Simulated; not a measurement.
# Cl6Rb2Mn, a composed functional: a self-consistent calculation at fixed positions

Program: an electronic-structure code (development build), plane waves with its own PAW datasets. The cell is a known structure type with other elements put in, at an estimated volume. It was generated, and needn't be a real material.

## Input

Lengths are in Å, energies in eV and positions fractional. Keys for the starting density, mixing and convergence are left out.

```yaml
crystal:
  lattice:
    - [0.0, 4.92054247, 4.92054247]
    - [4.92054247, 0.0, 4.92054247]
    - [4.92054247, 4.92054247, 0.0]
  atoms:
    - { symbol: Cl, position: [0.76037, 0.23963, 0.23963] }
    - { symbol: Cl, position: [0.23963, 0.76037, 0.23963] }
    - { symbol: Cl, position: [0.23963, 0.76037, 0.76037] }
    - { symbol: Cl, position: [0.76037, 0.23963, 0.76037] }
    - { symbol: Cl, position: [0.23963, 0.23963, 0.76037] }
    - { symbol: Cl, position: [0.76037, 0.76037, 0.23963] }
    - { symbol: Rb, position: [0.25, 0.25, 0.25] }
    - { symbol: Rb, position: [0.75, 0.75, 0.75] }
    - { symbol: Mn, position: [0.0, 0.0, 0.0] }
kpoints:
  mp_grid: { grid: [3, 3, 3], shift: [0.0, 0.0, 0.0] }
magnetization:
  spin_polarized: false
scf:
  occupations: { method: fermi_dirac }
  lower_state_search: "off"
hamiltonian:
  pseudopotentials: { kind: paw }
  xc: { exchange: pbe, correlation: none }
basis:
  ecutwfc: 420
```

## Result

- Free energy: -16682.5806 eV per cell, -1853.6201 eV per atom (its zero depends on the PAW datasets)
- Energy extrapolated to zero smearing: -16682.3945 eV per cell
- Valence electrons: 75
- k-points at the start of the run: 4
- Spin: not polarised

Electrons near each atom are the smooth valence density's integral over a sphere (radii in Å: Cl 1.28, Rb 1.40, Mn 1.40). The spheres may overlap, only waves up to 11 Å⁻¹ are summed, and the values aren't ionic charges.

| Atom | Electrons |
|---|---|
| Cl 1 | 6.17 |
| Cl 2 | 6.17 |
| Cl 3 | 6.17 |
| Cl 4 | 6.17 |
| Cl 5 | 6.17 |
| Cl 6 | 6.17 |
| Rb 7 | 7.44 |
| Rb 8 | 7.44 |
| Mn 9 | 14.41 |

Long-wave Fourier components of the smooth valence density, as its integral over the cell times exp(-iG·r), in electrons:

| h k l | d, Å | Re | Im |
|---|---|---|---|
| 0 0 1 | 5.682 | 15.4 | 0.00 |
| 0 1 0 | 5.682 | 15.4 | 0.00 |
| 1 0 0 | 5.682 | 15.4 | 0.00 |
| 1 1 1 | 5.682 | 15.4 | 0.00 |
| 0 1 1 | 4.920 | 10.8 | 0.00 |
| 1 0 1 | 4.920 | 10.8 | 0.00 |
| 1 1 0 | 4.920 | 10.8 | 0.00 |
| 0 1 -1 | 3.479 | 12.6 | 0.00 |
| 1 0 -1 | 3.479 | 12.6 | 0.00 |
| 1 1 2 | 3.479 | 12.6 | 0.00 |
| 1 2 1 | 3.479 | 12.6 | 0.00 |
| 1 -1 0 | 3.479 | 12.6 | 0.00 |
| 2 1 1 | 3.479 | 12.6 | 0.00 |
| 0 1 2 | 2.967 | 9.72 | 0.00 |

This state isn't known to be the ground state.
